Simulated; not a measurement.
# NBiRh3, BLYP: a self-consistent calculation at fixed positions

Program: an electronic-structure code (development build), plane waves with its own PAW datasets. The cell is a known structure type with other elements put in, at an estimated volume. It was generated, and needn't be a real material.

## Input

Lengths are in Å, energies in eV and positions fractional. Keys for the starting density, mixing and convergence are left out.

```yaml
crystal:
  lattice:
    - [4.310518, 0.0, 0.0]
    - [0.0, 4.310518, 0.0]
    - [0.0, 0.0, 4.310518]
  atoms:
    - { symbol: "N", position: [0.5, 0.5, 0.5] }
    - { symbol: Bi, position: [0.0, 0.0, 0.0] }
    - { symbol: Rh, position: [0.0, 0.5, 0.5] }
    - { symbol: Rh, position: [0.5, 0.0, 0.5] }
    - { symbol: Rh, position: [0.5, 0.5, 0.0] }
kpoints:
  mp_grid: { grid: [4, 4, 4], shift: [0.0, 0.0, 0.0] }
magnetization:
  spin_polarized: false
scf:
  occupations: { method: fermi_dirac }
  lower_state_search: "off"
hamiltonian:
  pseudopotentials: { kind: paw }
  xc: blyp
basis:
  ecutwfc: 420
```

## Result

- Free energy: -32060.5534 eV per cell, -6412.1107 eV per atom (its zero depends on the PAW datasets)
- Energy extrapolated to zero smearing: -32060.4276 eV per cell
- Valence electrons: 71
- k-points at the start of the run: 10
- Spin: not polarised

Electrons near each atom are the smooth valence density's integral over a sphere (radii in Å: N 1.02, Bi 1.40, Rh 1.40). The spheres may overlap, only waves up to 11 Å⁻¹ are summed, and the values aren't ionic charges.

| Atom | Electrons |
|---|---|
| N 1 | 4.86 |
| Bi 2 | 12.81 |
| Rh 3 | 16.20 |
| Rh 4 | 16.20 |
| Rh 5 | 16.20 |

Long-wave Fourier components of the smooth valence density, as its integral over the cell times exp(-iG·r), in electrons:

| h k l | d, Å | Re | Im |
|---|---|---|---|
| 0 0 1 | 4.311 | -6.83 | 0.00 |
| 0 1 0 | 4.311 | -6.83 | 0.00 |
| 1 0 0 | 4.311 | -6.83 | 0.00 |
| 0 1 1 | 3.048 | 0.42 | 0.00 |
| 0 1 -1 | 3.048 | 0.42 | 0.00 |
| 1 0 1 | 3.048 | 0.42 | 0.00 |
| 1 0 -1 | 3.048 | 0.42 | 0.00 |
| 1 1 0 | 3.048 | 0.42 | 0.00 |
| 1 -1 0 | 3.048 | 0.42 | 0.00 |
| 1 1 1 | 2.489 | 30.3 | 0.00 |
| 1 1 -1 | 2.489 | 30.3 | 0.00 |
| 1 -1 1 | 2.489 | 30.3 | 0.00 |
| 1 -1 -1 | 2.489 | 30.3 | 0.00 |
| 0 0 2 | 2.155 | 29.8 | 0.00 |

This state isn't known to be the ground state.
